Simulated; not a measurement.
# O2N4H8C2, r2SCAN: a self-consistent calculation at fixed positions

Program: an electronic-structure code (development build), plane waves with its own PAW datasets. The cell matches entry 1566519 of the Crystallography Open Database, at 1.046 times its volume per atom.

## Input

Lengths are in Å, energies in eV and positions fractional. Keys for the starting density, mixing and convergence are left out.

```yaml
crystal:
  lattice:
    - [5.66257465, 0.0, 0.0]
    - [0.0, 5.66257465, 0.0]
    - [0.0, 0.0, 4.75704999]
  atoms:
    - { symbol: O, position: [0.0, 0.5, 0.59622] }
    - { symbol: O, position: [0.5, 0.0, 0.40378] }
    - { symbol: "N", position: [0.14477, 0.64477, 0.17851] }
    - { symbol: "N", position: [0.64477, 0.85523, 0.82149] }
    - { symbol: "N", position: [0.85523, 0.35523, 0.17851] }
    - { symbol: "N", position: [0.35523, 0.14477, 0.82149] }
    - { symbol: H, position: [0.254, 0.754, 0.2849] }
    - { symbol: H, position: [0.754, 0.746, 0.7151] }
    - { symbol: H, position: [0.746, 0.246, 0.2849] }
    - { symbol: H, position: [0.246, 0.254, 0.7151] }
    - { symbol: H, position: [0.1427, 0.6427, 0.9662] }
    - { symbol: H, position: [0.6427, 0.8573, 0.0338] }
    - { symbol: H, position: [0.8573, 0.3573, 0.9662] }
    - { symbol: H, position: [0.3573, 0.1427, 0.0338] }
    - { symbol: C, position: [0.0, 0.5, 0.32826] }
    - { symbol: C, position: [0.5, 0.0, 0.67174] }
kpoints:
  mp_grid: { grid: [3, 3, 4], shift: [0.5, 0.5, 0.0] }
magnetization:
  spin_polarized: false
scf:
  occupations: { method: fermi_dirac, width: 0.1086 }
  lower_state_search: "off"
hamiltonian:
  pseudopotentials: { kind: paw }
  xc: r2scan
basis:
  ecutwfc: 500
```

## Result

- Free energy: -3310.7997 eV per cell, -206.9250 eV per atom (its zero depends on the PAW datasets)
- Energy extrapolated to zero smearing: -3310.7997 eV per cell
- Valence electrons: 48
- k-points at the start of the run: 9
- Spin: not polarised

Electrons near each atom are the smooth valence density's integral over a sphere (radii in Å: O 0.95, N 1.02, H 0.66, C 1.06). The spheres may overlap, only waves up to 11 Å⁻¹ are summed, and the values aren't ionic charges.

| Atom | Electrons |
|---|---|
| O 1 | 5.97 |
| O 2 | 5.97 |
| N 3 | 5.63 |
| N 4 | 5.63 |
| N 5 | 5.63 |
| N 6 | 5.63 |
| H 7 | 0.95 |
| H 8 | 0.95 |
| H 9 | 0.95 |
| H 10 | 0.95 |
| H 11 | 0.95 |
| H 12 | 0.95 |
| H 13 | 0.95 |
| H 14 | 0.95 |
| C 15 | 5.44 |
| C 16 | 5.44 |

Long-wave Fourier components of the smooth valence density, as its integral over the cell times exp(-iG·r), in electrons:

| h k l | d, Å | Re | Im |
|---|---|---|---|
| 0 0 1 | 4.757 | -1.85 | 0.00 |
| 1 1 0 | 4.004 | -22.7 | 0.00 |
| 1 -1 0 | 4.004 | -22.7 | 0.00 |
| 0 1 1 | 3.642 | 0.00 | 6.98 |
| 0 1 -1 | 3.642 | 0.00 | -6.98 |
| 1 0 1 | 3.642 | 0.00 | -6.98 |
| 1 0 -1 | 3.642 | 0.00 | 6.98 |
| 1 1 1 | 3.063 | 6.41 | -9.82 |
| 1 1 -1 | 3.063 | 6.41 | 9.82 |
| 1 -1 1 | 3.063 | 6.41 | 9.82 |
| 1 -1 -1 | 3.063 | 6.41 | -9.82 |
| 0 2 0 | 2.831 | 6.77 | 0.00 |
| 2 0 0 | 2.831 | 6.77 | 0.00 |
| 1 2 0 | 2.532 | -10.5 | 0.00 |

This state isn't known to be the ground state.
